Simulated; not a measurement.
# LiO3, a composed functional: a self-consistent calculation at fixed positions

Program: an electronic-structure code (development build), plane waves with its own PAW datasets. The system is an isolated atom, molecule or cluster in a periodic box.

## Input

Lengths are in Å, energies in eV and positions fractional. Keys for the starting density, mixing and convergence are left out.

```yaml
crystal:
  lattice:
    - [14.763862, 0.0, 0.0]
    - [0.0, 14.763862, 0.0]
    - [0.0, 0.0, 14.763862]
  atoms:
    - { symbol: Li, position: [0.5, 0.5, 0.5] }
    - { symbol: O, position: [0.606272276, 0.5, 0.5] }
    - { symbol: O, position: [0.446863862, 0.592034491, 0.5] }
    - { symbol: O, position: [0.446863862, 0.407965509, 0.5] }
kpoints:
  mp_grid: { grid: [1, 1, 1], shift: [0.0, 0.0, 0.0] }
magnetization:
  spin_polarized: false
scf:
  occupations: { method: fermi_dirac }
  lower_state_search: "off"
hamiltonian:
  pseudopotentials: { kind: paw }
  xc: { exchange: b88, correlation: pbe }
basis:
  ecutwfc: 420
```

## Result

- Free energy: -1895.0442 eV per cell, -473.7610 eV per atom (its zero depends on the PAW datasets)
- Energy extrapolated to zero smearing: -1894.7132 eV per cell
- Valence electrons: 21
- k-points at the start of the run: 1
- Spin: not polarised

Electrons near each atom are the smooth valence density's integral over a sphere (radii in Å: Li 1.40, O 0.95). The spheres may overlap, only waves up to 11 Å⁻¹ are summed, and the values aren't ionic charges.

| Atom | Electrons |
|---|---|
| Li 1 | 6.76 |
| O 2 | 5.18 |
| O 3 | 5.18 |
| O 4 | 5.18 |

Long-wave Fourier components of the smooth valence density, as its integral over the cell times exp(-iG·r), in electrons:

| h k l | d, Å | Re | Im |
|---|---|---|---|
| 0 0 1 | 14.764 | -20.7 | 0.00 |
| 0 1 0 | 14.764 | -18.7 | 0.00 |
| 1 0 0 | 14.764 | -18.7 | -0.22 |
| 0 1 1 | 10.440 | 18.4 | 0.00 |
| 0 1 -1 | 10.440 | 18.4 | 0.00 |
| 1 0 1 | 10.440 | 18.4 | 0.22 |
| 1 0 -1 | 10.440 | 18.4 | 0.22 |
| 1 1 0 | 10.440 | 16.6 | -0.42 |
| 1 -1 0 | 10.440 | 16.6 | -0.42 |
| 1 1 1 | 8.524 | -16.3 | 0.42 |
| 1 1 -1 | 8.524 | -16.3 | 0.42 |
| 1 -1 1 | 8.524 | -16.3 | 0.42 |
| 1 -1 -1 | 8.524 | -16.3 | 0.42 |
| 0 0 2 | 7.382 | 19.7 | 0.00 |

This state isn't known to be the ground state.
